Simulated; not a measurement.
# Au3K2, a composed functional: a self-consistent calculation at fixed positions

Program: an electronic-structure code (development build), plane waves with its own PAW datasets. The cell matches entry 7209415 of the Crystallography Open Database, at 0.997 times its volume per atom.

## Input

Lengths are in Å, energies in eV and positions fractional. Keys for the starting density, mixing and convergence are left out.

```yaml
crystal:
  lattice:
    - [0.0, 5.540223, 0.0]
    - [4.870449, 0.0, 0.0]
    - [2.435224, 2.770111, -4.99733]
  atoms:
    - { symbol: Au, position: [0.0, 0.0, 0.0] }
    - { symbol: Au, position: [0.2536, 0.5, 0.0] }
    - { symbol: Au, position: [0.7464, 0.5, 0.0] }
    - { symbol: K, position: [0.697, 0.197, 0.606] }
    - { symbol: K, position: [0.303, 0.803, 0.394] }
kpoints:
  mp_grid: { grid: [2, 3, 2], shift: [0, 0, 0] }
magnetization:
  spin_polarized: false
scf:
  occupations: { method: fermi_dirac }
hamiltonian:
  pseudopotentials: { kind: paw }
  xc:
    exchange: pbe
    correlation: pbe
    exx: { coeff: 0.428, omega: 0.244 }
basis:
  ecutwfc: 420
```

## Result

The hybrid ran on the mesh above. Its free energy and density were then corrected to a 4×4×4 mesh, by adding the change that a PBE run showed between the two meshes.

- Free energy: -42543.0378 eV per cell, -8508.6076 eV per atom (its zero depends on the PAW datasets)
- Valence electrons: 75
- k-points at the start of the run: 6
- Spin: not polarised

Electrons near each atom are the smooth valence density's integral over a sphere (radii in Å: Au 1.40, K 1.40). The spheres may overlap, only waves up to 11 Å⁻¹ are summed, and the values aren't ionic charges.

| Atom | Electrons |
|---|---|
| Au 1 | 17.87 |
| Au 2 | 17.89 |
| Au 3 | 17.89 |
| K 4 | 7.86 |
| K 5 | 7.86 |

Long-wave Fourier components of the smooth valence density, as its integral over the cell times exp(-iG·r), in electrons:

| h k l | d, Å | Re | Im |
|---|---|---|---|
| 0 0 1 | 4.997 | 36.9 | 0.00 |
| 1 0 1 | 4.846 | 10.5 | 0.00 |
| 1 0 0 | 4.846 | 10.5 | 0.00 |
| 0 1 1 | 4.378 | -10.8 | 0.00 |
| 0 1 0 | 4.378 | -10.8 | 0.00 |
| 1 -1 0 | 3.658 | 2.55 | 0.00 |
| 1 1 1 | 3.658 | 2.55 | 0.00 |
| 1 1 0 | 2.952 | 20.0 | 0.00 |
| 1 1 2 | 2.952 | 20.0 | 0.00 |
| 1 -1 1 | 2.952 | 20.0 | 0.00 |
| 1 -1 -1 | 2.952 | 20.0 | 0.00 |
| 1 0 2 | 2.855 | 18.8 | 0.00 |
| 1 0 -1 | 2.855 | 18.8 | 0.00 |
| 2 0 1 | 2.770 | -1.42 | 0.00 |

This state isn't known to be the ground state.
